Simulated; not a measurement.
# O6Cu2Ge2, r2SCAN +U: a self-consistent calculation at fixed positions

Program: an electronic-structure code (development build), plane waves with its own PAW datasets. The cell matches entry 1520902 of the Crystallography Open Database, at 1.029 times its volume per atom.

## Input

Lengths are in Å, energies in eV and positions fractional. Keys for the starting density, mixing and convergence are left out.

```yaml
crystal:
  lattice:
    - [4.76729173, 0.0, 0.0]
    - [0.0, 7.96860439, 0.0]
    - [0.0, 0.0, 2.94146029]
  atoms:
    - { symbol: O, position: [0.2672, 0.0753, 0.5] }
    - { symbol: O, position: [0.7328, 0.9247, 0.5] }
    - { symbol: O, position: [0.2672, 0.4247, 0.5] }
    - { symbol: O, position: [0.7328, 0.5753, 0.5] }
    - { symbol: Cu, position: [0.5, 0.0, 0.0] }
    - { symbol: Cu, position: [0.5, 0.5, 0.0] }
    - { symbol: Ge, position: [0.0515, 0.25, 0.5] }
    - { symbol: Ge, position: [0.9485, 0.75, 0.5] }
    - { symbol: O, position: [0.8425, 0.25, 0.0] }
    - { symbol: O, position: [0.1575, 0.75, 0.0] }
kpoints:
  mp_grid: { grid: [4, 3, 6], shift: [0.5, 0.5, 0.0] }
magnetization:
  spin_polarized: true
scf:
  occupations: { method: cold, width: 0.1608 }
hamiltonian:
  pseudopotentials: { kind: paw }
  xc: r2scan
  hubbard:
    projectors: all-electron-ortho-atomic
    sites: [{ species: Cu, l: d, u_eff: 2.9 }]
basis:
  ecutwfc: 500
```

## Result

- Free energy: -25276.8191 eV per cell, -2527.6819 eV per atom (its zero depends on the PAW datasets)
- Energy extrapolated to zero smearing: -25276.8191 eV per cell
- Valence electrons: 102
- k-points at the start of the run: 36 (the crystal's symmetry wasn't imposed)
- Spin: collinear
- Total spin moment of the cell: about 0.0 μB

Electrons near each atom are the smooth valence density's integral over a sphere (radii in Å: O 0.95, Cu 1.40, Ge 1.40). The spheres may overlap, only waves up to 11 Å⁻¹ are summed, and the values aren't ionic charges. The spin moments are the program's own, from other spheres that don't overlap.

| Atom | Electrons | Spin moment, μB |
|---|---|---|
| O 1 | 5.84 | -0.11 |
| O 2 | 5.84 | -0.11 |
| O 3 | 5.84 | 0.11 |
| O 4 | 5.84 | 0.11 |
| Cu 5 | 18.99 | -0.73 |
| Cu 6 | 18.99 | 0.73 |
| Ge 7 | 15.02 | 0.00 |
| Ge 8 | 15.02 | 0.00 |
| O 9 | 5.83 | 0.00 |
| O 10 | 5.83 | 0.00 |

Long-wave Fourier components of the smooth valence density, as its integral over the cell times exp(-iG·r), in electrons:

| h k l | d, Å | Re | Im |
|---|---|---|---|
| 1 0 0 | 4.767 | -8.02 | 0.00 |
| 1 1 0 | 4.091 | -7.72 | 0.00 |
| 1 -1 0 | 4.091 | 7.72 | 0.00 |
| 0 2 0 | 3.984 | 12.3 | 0.00 |
| 1 2 0 | 3.057 | -53.2 | 0.00 |
| 1 -2 0 | 3.057 | -53.2 | 0.00 |
| 0 0 1 | 2.942 | 0.97 | 0.00 |
| 1 0 1 | 2.503 | -36.6 | 0.00 |
| 1 0 -1 | 2.503 | -36.6 | 0.00 |
| 1 1 1 | 2.388 | 18.6 | 0.00 |
| 1 1 -1 | 2.388 | 18.6 | 0.00 |
| 1 -1 1 | 2.388 | -18.6 | 0.00 |
| 1 -1 -1 | 2.388 | -18.6 | 0.00 |
| 2 0 0 | 2.384 | 21.4 | 0.00 |

This state isn't known to be the ground state.
